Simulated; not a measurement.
# PtSc, r2SCAN: a self-consistent calculation at fixed positions

Program: an electronic-structure code (development build), plane waves with its own PAW datasets. The cell is a known structure type with other elements put in, then strained and with its atoms displaced. It was generated, and needn't be a real material.

## Input

Lengths are in Å, energies in eV and positions fractional. Keys for the starting density, mixing and convergence are left out.

```yaml
crystal:
  lattice:
    - [0.025445, 2.429162, 2.458478]
    - [2.522415, 0.013806, 2.470117]
    - [2.4914, 2.409787, 0.044821]
  atoms:
    - { symbol: Pt, position: [0.998813, 0.997621, 0.011869] }
    - { symbol: Sc, position: [0.505976, 0.513119, 0.489377] }
kpoints:
  mp_grid: { grid: [6, 6, 6], shift: [0.0, 0.0, 0.5] }
magnetization:
  spin_polarized: false
scf:
  occupations: { method: gaussian, width: 0.2862 }
  lower_state_search: "off"
hamiltonian:
  pseudopotentials: { kind: paw }
  xc: r2scan
basis:
  ecutwfc: 500
```

## Result

- Free energy: -14677.8429 eV per cell, -7338.9215 eV per atom (its zero depends on the PAW datasets)
- Energy extrapolated to zero smearing: -14677.8250 eV per cell
- Valence electrons: 29
- k-points at the start of the run: 108
- Spin: not polarised

Electrons near each atom are the smooth valence density's integral over a sphere (radii in Å: Pt 1.40, Sc 1.40). The spheres may overlap, only waves up to 11 Å⁻¹ are summed, and the values aren't ionic charges.

| Atom | Electrons |
|---|---|
| Pt 1 | 17.60 |
| Sc 2 | 10.56 |

Long-wave Fourier components of the smooth valence density, as its integral over the cell times exp(-iG·r), in electrons:

| h k l | d, Å | Re | Im |
|---|---|---|---|
| 1 1 1 | 2.860 | 4.32 | -0.22 |
| 0 1 0 | 2.838 | 4.30 | 0.66 |
| 1 0 0 | 2.821 | 4.26 | 0.31 |
| 0 0 1 | 2.791 | 4.18 | -1.17 |
| 0 1 1 | 2.494 | 14.2 | -0.62 |
| 1 1 0 | 2.441 | 13.9 | -0.43 |
| 1 0 1 | 2.412 | 13.7 | -0.43 |
| 1 2 1 | 1.765 | 8.32 | -0.64 |
| 1 -1 0 | 1.736 | 8.07 | 0.11 |
| 1 1 2 | 1.732 | 7.99 | -0.57 |
| 2 1 1 | 1.728 | 7.96 | -0.50 |
| 1 0 -1 | 1.725 | 7.94 | 0.06 |
| 0 1 -1 | 1.704 | 7.70 | -0.05 |
| 1 2 2 | 1.507 | 0.91 | -0.20 |

This state isn't known to be the ground state.
